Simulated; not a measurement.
# AgNi2Ge2, PBE: a self-consistent calculation at fixed positions

Program: an electronic-structure code (development build), plane waves with its own PAW datasets. The cell is a known structure type with other elements put in, then strained and with its atoms displaced. It was generated, and needn't be a real material.

## Input

Lengths are in Å, energies in eV and positions fractional. Keys for the starting density, mixing and convergence are left out.

```yaml
crystal:
  lattice:
    - [-0.061874, 4.033698, 0.019548]
    - [3.878703, -0.061874, 0.039243]
    - [1.863188, 1.963384, -4.467156]
  atoms:
    - { symbol: Ag, position: [0.016076, 0.028367, 0.992747] }
    - { symbol: Ni, position: [0.768686, 0.219354, 0.499075] }
    - { symbol: Ni, position: [0.261668, 0.713284, 0.492255] }
    - { symbol: Ge, position: [0.350833, 0.375213, 0.262007] }
    - { symbol: Ge, position: [0.61762, 0.595761, 0.749439] }
kpoints:
  mp_grid: { grid: [5, 5, 4], shift: [0.5, 0.0, 0.0] }
magnetization:
  spin_polarized: false
scf:
  occupations: { method: cold, width: 0.0403 }
  lower_state_search: "off"
hamiltonian:
  pseudopotentials: { kind: paw }
  xc: pbe
basis:
  ecutwfc: 420
```

## Result

- Free energy: -27858.9889 eV per cell, -5571.7978 eV per atom (its zero depends on the PAW datasets)
- Energy extrapolated to zero smearing: -27858.9886 eV per cell
- Valence electrons: 83
- k-points at the start of the run: 51
- Spin: not polarised

Electrons near each atom are the smooth valence density's integral over a sphere (radii in Å: Ag 1.40, Ni 1.38, Ge 1.40). The spheres may overlap, only waves up to 11 Å⁻¹ are summed, and the values aren't ionic charges.

| Atom | Electrons |
|---|---|
| Ag 1 | 18.01 |
| Ni 2 | 18.11 |
| Ni 3 | 18.19 |
| Ge 4 | 13.76 |
| Ge 5 | 13.49 |

Long-wave Fourier components of the smooth valence density, as its integral over the cell times exp(-iG·r), in electrons:

| h k l | d, Å | Re | Im |
|---|---|---|---|
| 0 0 1 | 4.496 | -16.8 | -0.12 |
| 1 0 0 | 3.693 | 0.60 | -2.93 |
| 1 0 1 | 3.665 | -2.36 | -1.67 |
| 0 1 0 | 3.587 | -2.91 | -4.12 |
| 0 1 1 | 3.534 | 2.28 | -2.28 |
| 1 -1 0 | 2.840 | 5.32 | 9.17 |
| 1 1 1 | 2.752 | 3.81 | -3.67 |
| 1 0 -1 | 2.417 | 23.2 | 0.23 |
| 1 -1 1 | 2.409 | 35.3 | -5.47 |
| 0 1 -1 | 2.395 | 21.2 | -0.93 |
| 1 0 2 | 2.394 | 24.1 | 0.18 |
| 1 -1 -1 | 2.393 | 29.9 | -7.71 |
| 1 1 0 | 2.370 | 34.1 | 0.04 |
| 0 1 2 | 2.348 | 22.1 | -1.05 |

This state isn't known to be the ground state.
